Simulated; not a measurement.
# C3SbSe4, r2SCAN: a self-consistent calculation at fixed positions

Program: an electronic-structure code (development build), plane waves with its own PAW datasets. The cell is a known structure type with other elements put in, then strained and with its atoms displaced. It was generated, and needn't be a real material.

## Input

Lengths are in Å, energies in eV and positions fractional. Keys for the starting density, mixing and convergence are left out.

```yaml
crystal:
  lattice:
    - [-0.053277, 5.353088, 0.011449]
    - [5.275798, -0.053277, -0.029956]
    - [2.641106, 2.638499, -5.267353]
  atoms:
    - { symbol: C, position: [0.4823, 0.497462, 0.017382] }
    - { symbol: Sb, position: [0.995765, 0.999324, 0.991946] }
    - { symbol: Se, position: [0.627889, 0.62254, 0.266043] }
    - { symbol: Se, position: [0.405204, 0.891556, 0.728402] }
    - { symbol: Se, position: [0.108768, 0.12755, 0.264083] }
    - { symbol: Se, position: [0.880144, 0.406008, 0.722942] }
    - { symbol: C, position: [0.758713, 0.261668, 0.497439] }
    - { symbol: C, position: [0.236611, 0.749, 0.492867] }
kpoints:
  mp_grid: { grid: [4, 4, 4], shift: [0.5, 0.0, 0.0] }
magnetization:
  spin_polarized: false
scf:
  occupations: { method: cold, width: 0.1123 }
  lower_state_search: "off"
hamiltonian:
  pseudopotentials: { kind: paw }
  xc: r2scan
basis:
  ecutwfc: 500
```

## Result

- Free energy: -29149.1829 eV per cell, -3643.6479 eV per atom (its zero depends on the PAW datasets)
- Energy extrapolated to zero smearing: -29149.1809 eV per cell
- Valence electrons: 91
- k-points at the start of the run: 32
- Spin: not polarised

Electrons near each atom are the smooth valence density's integral over a sphere (radii in Å: C 1.06, Sb 1.40, Se 1.40). The spheres may overlap, only waves up to 11 Å⁻¹ are summed, and the values aren't ionic charges.

| Atom | Electrons |
|---|---|
| C 1 | 3.28 |
| Sb 2 | 13.59 |
| Se 3 | 15.23 |
| Se 4 | 15.09 |
| Se 5 | 15.15 |
| Se 6 | 15.16 |
| C 7 | 3.46 |
| C 8 | 3.37 |

Long-wave Fourier components of the smooth valence density, as its integral over the cell times exp(-iG·r), in electrons:

| h k l | d, Å | Re | Im |
|---|---|---|---|
| 0 0 1 | 5.258 | 2.04 | -0.16 |
| 1 0 0 | 4.778 | 8.72 | 2.80 |
| 1 0 1 | 4.762 | 7.41 | -2.32 |
| 0 1 1 | 4.736 | 8.13 | 0.60 |
| 0 1 0 | 4.694 | 7.20 | 0.75 |
| 1 -1 0 | 3.795 | 7.70 | 0.32 |
| 1 1 1 | 3.720 | 7.43 | -0.48 |
| 1 -1 -1 | 3.094 | 15.5 | 43.8 |
| 1 -1 1 | 3.061 | 18.8 | -42.1 |
| 1 1 2 | 3.044 | 17.9 | 44.5 |
| 1 1 0 | 3.030 | 11.0 | -42.4 |
| 1 0 -1 | 2.938 | 6.50 | 0.69 |
| 0 1 2 | 2.935 | 6.44 | 1.20 |
| 1 0 2 | 2.927 | 7.55 | -0.88 |

This state isn't known to be the ground state.
